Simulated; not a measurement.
# O3BaTi, revPBE0: a self-consistent calculation at fixed positions

Program: an electronic-structure code (development build), plane waves with its own PAW datasets. The cell is a known structure type with other elements put in, at an estimated volume. It was generated, and needn't be a real material.

## Input

Lengths are in Å, energies in eV and positions fractional. Keys for the starting density, mixing and convergence are left out.

```yaml
crystal:
  lattice:
    - [4.049645, 0.0, 0.0]
    - [0.0, 4.049645, 0.0]
    - [0.0, 0.0, 4.049645]
  atoms:
    - { symbol: O, position: [0.5, 0.5, 0.0] }
    - { symbol: O, position: [0.0, 0.5, 0.5] }
    - { symbol: O, position: [0.5, 0.0, 0.5] }
    - { symbol: Ba, position: [0.0, 0.0, 0.0] }
    - { symbol: Ti, position: [0.5, 0.5, 0.5] }
kpoints:
  mp_grid: { grid: [3, 3, 3], shift: [0, 0, 0] }
magnetization:
  spin_polarized: false
scf:
  occupations: { method: fermi_dirac, width: 0.0894 }
hamiltonian:
  pseudopotentials: { kind: paw }
  xc: revpbe0
basis:
  ecutwfc: 420
```

## Result

The hybrid ran on the mesh above. Its free energy and density were then corrected to a 5×5×5 mesh, by adding the change that a revPBE run showed between the two meshes.

- Free energy: -10173.0402 eV per cell, -2034.6080 eV per atom (its zero depends on the PAW datasets)
- Valence electrons: 40
- k-points at the start of the run: 4
- Spin: not polarised

Electrons near each atom are the smooth valence density's integral over a sphere (radii in Å: O 0.95, Ba 1.40, Ti 1.40). The spheres may overlap, only waves up to 11 Å⁻¹ are summed, and the values aren't ionic charges.

| Atom | Electrons |
|---|---|
| O 1 | 5.73 |
| O 2 | 5.73 |
| O 3 | 5.73 |
| Ba 4 | 7.41 |
| Ti 5 | 11.38 |

Long-wave Fourier components of the smooth valence density, as its integral over the cell times exp(-iG·r), in electrons:

| h k l | d, Å | Re | Im |
|---|---|---|---|
| 0 0 1 | 4.050 | -8.48 | 0.00 |
| 0 1 0 | 4.050 | -8.48 | 0.00 |
| 1 0 0 | 4.050 | -8.48 | 0.00 |
| 0 1 1 | 2.864 | 5.51 | 0.00 |
| 0 1 -1 | 2.864 | 5.51 | 0.00 |
| 1 0 1 | 2.864 | 5.51 | 0.00 |
| 1 0 -1 | 2.864 | 5.51 | 0.00 |
| 1 1 0 | 2.864 | 5.51 | 0.00 |
| 1 -1 0 | 2.864 | 5.51 | 0.00 |
| 1 1 1 | 2.338 | 7.31 | 0.00 |
| 1 1 -1 | 2.338 | 7.31 | 0.00 |
| 1 -1 1 | 2.338 | 7.31 | 0.00 |
| 1 -1 -1 | 2.338 | 7.31 | 0.00 |
| 0 0 2 | 2.025 | 15.1 | 0.00 |

This state isn't known to be the ground state.
